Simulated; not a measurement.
# Gd2Mg4, r2SCAN: a self-consistent calculation at fixed positions

Program: an electronic-structure code (development build), plane waves with its own PAW datasets. The cell is a known structure type with other elements put in, at an estimated volume. It was generated, and needn't be a real material.

## Input

Lengths are in Å, energies in eV and positions fractional. Keys for the starting density, mixing and convergence are left out.

```yaml
crystal:
  lattice:
    - [0.0, 4.21605, 4.21605]
    - [4.21605, 0.0, 4.21605]
    - [4.21605, 4.21605, 0.0]
  atoms:
    - { symbol: Gd, position: [0.0, 0.0, 0.0] }
    - { symbol: Gd, position: [0.25, 0.25, 0.25] }
    - { symbol: Mg, position: [0.625, 0.625, 0.625] }
    - { symbol: Mg, position: [0.125, 0.625, 0.625] }
    - { symbol: Mg, position: [0.625, 0.625, 0.125] }
    - { symbol: Mg, position: [0.625, 0.125, 0.625] }
kpoints:
  mp_grid: { grid: [4, 4, 4], shift: [0.0, 0.0, 0.0] }
magnetization:
  spin_polarized: false
scf:
  occupations: { method: fermi_dirac }
  lower_state_search: standard
hamiltonian:
  pseudopotentials: { kind: paw }
  xc: r2scan
basis:
  ecutwfc: 500
```

## Result

- Free energy: -26382.8084 eV per cell, -4397.1347 eV per atom (its zero depends on the PAW datasets)
- Energy extrapolated to zero smearing: -26382.6680 eV per cell
- Valence electrons: 76
- k-points at the start of the run: 36 (the crystal's symmetry wasn't imposed)
- Spin: not polarised

Electrons near each atom are the smooth valence density's integral over a sphere (radii in Å: Gd 1.40, Mg 1.40). The spheres may overlap, only waves up to 11 Å⁻¹ are summed, and the values aren't ionic charges.

| Atom | Electrons |
|---|---|
| Gd 1 | 15.79 |
| Gd 2 | 15.79 |
| Mg 3 | 8.99 |
| Mg 4 | 8.99 |
| Mg 5 | 8.99 |
| Mg 6 | 8.98 |

Long-wave Fourier components of the smooth valence density, as its integral over the cell times exp(-iG·r), in electrons:

| h k l | d, Å | Re | Im |
|---|---|---|---|
| 0 0 1 | 4.868 | 2.13 | -2.13 |
| 0 1 0 | 4.868 | 2.13 | -2.13 |
| 1 0 0 | 4.868 | 2.13 | -2.13 |
| 1 1 1 | 4.868 | 2.13 | 2.13 |
| 0 1 -1 | 2.981 | 20.9 | 0.00 |
| 1 0 -1 | 2.981 | 20.9 | 0.00 |
| 1 1 2 | 2.981 | 20.9 | 0.00 |
| 1 2 1 | 2.981 | 20.9 | 0.00 |
| 1 -1 0 | 2.981 | 20.9 | 0.00 |
| 2 1 1 | 2.981 | 20.9 | 0.00 |
| 0 1 2 | 2.542 | 18.3 | 18.3 |
| 0 2 1 | 2.542 | 18.3 | 18.3 |
| 1 0 2 | 2.542 | 18.3 | 18.3 |
| 1 1 -1 | 2.542 | 18.3 | -18.3 |

This state isn't known to be the ground state.
